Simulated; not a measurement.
# Cd2Ti2O6, LDA: a self-consistent calculation at fixed positions

Program: an electronic-structure code (development build), plane waves with its own PAW datasets. The cell matches entry 1010902 of the Crystallography Open Database, at 0.965 times its volume per atom.

## Input

Lengths are in Å, energies in eV and positions fractional. Keys for the starting density, mixing and convergence are left out.

```yaml
crystal:
  lattice:
    - [3.70563239, 0.0, 0.0]
    - [0.0, 3.70563239, 0.0]
    - [0.0, 0.0, 7.41126479]
  atoms:
    - { symbol: Cd, position: [0.0, 0.0, 0.0] }
    - { symbol: Cd, position: [0.0, 0.0, 0.5] }
    - { symbol: Ti, position: [0.5, 0.5, 0.25], spin: 1.0 }
    - { symbol: Ti, position: [0.5, 0.5, 0.75], spin: 1.0 }
    - { symbol: O, position: [0.0, 0.0, 0.25] }
    - { symbol: O, position: [0.0, 0.0, 0.75] }
    - { symbol: O, position: [0.5, 0.0, 0.0] }
    - { symbol: O, position: [0.5, 0.0, 0.5] }
    - { symbol: O, position: [0.0, 0.5, 0.0] }
    - { symbol: O, position: [0.0, 0.5, 0.5] }
kpoints:
  mp_grid: { grid: [5, 5, 3], shift: [0.5, 0.5, 0.0] }
magnetization:
  spin_polarized: true
scf:
  occupations: { method: fermi_dirac, width: 0.0196 }
hamiltonian:
  pseudopotentials: { kind: paw }
  xc: lda
basis:
  ecutwfc: 420
```

## Result

- Free energy: -24452.8053 eV per cell, -2445.2805 eV per atom (its zero depends on the PAW datasets)
- Energy extrapolated to zero smearing: -24452.7972 eV per cell
- Valence electrons: 100
- k-points at the start of the run: 12
- Spin: collinear
- Total spin moment of the cell: about 2.9 μB

Electrons near each atom are the smooth valence density's integral over a sphere (radii in Å: Cd 1.40, Ti 1.40, O 0.95). The spheres may overlap, only waves up to 11 Å⁻¹ are summed, and the values aren't ionic charges. The spin moments are the program's own, from other spheres that don't overlap.

| Atom | Electrons | Spin moment, μB |
|---|---|---|
| Cd 1 | 21.19 | 0.00 |
| Cd 2 | 21.19 | 0.00 |
| Ti 3 | 10.38 | 1.29 |
| Ti 4 | 10.38 | 1.29 |
| O 5 | 5.81 | -0.03 |
| O 6 | 5.81 | -0.03 |
| O 7 | 5.81 | -0.03 |
| O 8 | 5.81 | -0.03 |
| O 9 | 5.81 | -0.03 |
| O 10 | 5.81 | -0.03 |

Long-wave Fourier components of the smooth valence density, as the integral over the cell of the density times exp(-iG·r), in electrons:

| h k l | d, Å | Re | Im |
|---|---|---|---|
| 0 0 2 | 3.706 | 23.5 | 0.00 |
| 0 1 0 | 3.706 | 23.5 | 0.00 |
| 1 0 0 | 3.706 | 23.5 | 0.00 |
| 0 1 2 | 2.620 | 29.0 | 0.00 |
| 0 1 -2 | 2.620 | 29.0 | 0.00 |
| 1 0 2 | 2.620 | 29.0 | 0.00 |
| 1 0 -2 | 2.620 | 29.0 | 0.00 |
| 1 1 0 | 2.620 | 29.0 | 0.00 |
| 1 -1 0 | 2.620 | 29.0 | 0.00 |
| 1 1 2 | 2.139 | -10.3 | 0.00 |
| 1 1 -2 | 2.139 | -10.3 | 0.00 |
| 1 -1 2 | 2.139 | -10.3 | 0.00 |
| 1 -1 -2 | 2.139 | -10.3 | 0.00 |
| 0 0 4 | 1.853 | 41.7 | 0.00 |

This state isn't known to be the ground state.
